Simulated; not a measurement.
# SiCaO4Li2, PBE: a self-consistent calculation at fixed positions

Program: an electronic-structure code (development build), plane waves with its own PAW datasets. The cell is strained, with displaced atoms. It was generated, and needn't be a real material. It carries a charge of -1 e.

## Input

Lengths are in Å, energies in eV and positions fractional. Keys for the starting density, mixing and convergence are left out.

```yaml
crystal:
  lattice:
    - [-2.467661, 2.497016, 3.214521]
    - [2.479318, -2.508615, 3.232616]
    - [2.480211, 2.521165, -3.223546]
  atoms:
    - { symbol: Si, position: [0.983693, 0.976256, 0.972373] }
    - { symbol: Ca, position: [0.536754, 0.525452, 0.036796] }
    - { symbol: O, position: [0.361942, 0.349004, 0.391651] }
    - { symbol: O, position: [0.662422, 0.047409, 0.987364] }
    - { symbol: O, position: [0.949386, 0.931171, 0.612927] }
    - { symbol: O, position: [0.029139, 0.655303, 0.019932] }
    - { symbol: Li, position: [0.737698, 0.26277, 0.513545] }
    - { symbol: Li, position: [0.212127, 0.739447, 0.487088] }
kpoints:
  mp_grid: { grid: [5, 5, 5], shift: [0.5, 0.0, 0.0] }
magnetization:
  spin_polarized: false
scf:
  occupations: { method: fermi_dirac }
  lower_state_search: "off"
hamiltonian:
  pseudopotentials: { kind: paw }
  xc: pbe
total_charge: -1
basis:
  ecutwfc: 420
```

## Result

- Free energy: -5130.4676 eV per cell, -641.3085 eV per atom (its zero depends on the PAW datasets)
- Energy extrapolated to zero smearing: -5130.4189 eV per cell
- Valence electrons: 45
- k-points at the start of the run: 63
- Spin: not polarised

Electrons near each atom are the smooth valence density's integral over a sphere (radii in Å: Si 1.40, Ca 1.40, O 0.95, Li 1.40). The spheres may overlap, only waves up to 11 Å⁻¹ are summed, and the values aren't ionic charges.

| Atom | Electrons |
|---|---|
| Si 1 | 7.01 |
| Ca 2 | 8.85 |
| O 3 | 5.78 |
| O 4 | 5.88 |
| O 5 | 5.97 |
| O 6 | 5.88 |
| Li 7 | 4.17 |
| Li 8 | 4.51 |

Long-wave Fourier components of the smooth valence density, as the integral over the cell of the density times exp(-iG·r), in electrons:

| h k l | d, Å | Re | Im |
|---|---|---|---|
| 0 1 -1 | 3.967 | -0.93 | -1.87 |
| 1 0 0 | 3.953 | -0.73 | 2.93 |
| 0 1 0 | 3.938 | -1.78 | 2.09 |
| 1 0 -1 | 3.924 | 0.03 | 0.74 |
| 0 0 1 | 3.536 | 5.74 | -1.35 |
| 1 -1 0 | 3.519 | 6.36 | -2.42 |
| 1 1 -1 | 3.224 | -2.48 | -1.76 |
| 1 -1 1 | 2.509 | -3.83 | -0.20 |
| 1 -1 -1 | 2.480 | -2.64 | 1.42 |
| 0 2 -1 | 2.383 | 8.99 | -13.9 |
| 1 1 0 | 2.382 | 7.29 | 12.3 |
| 1 1 -2 | 2.382 | 6.73 | 12.4 |
| 2 0 -1 | 2.371 | 6.88 | -11.0 |
| 0 1 -2 | 2.120 | -6.75 | 4.08 |

This state isn't known to be the ground state.
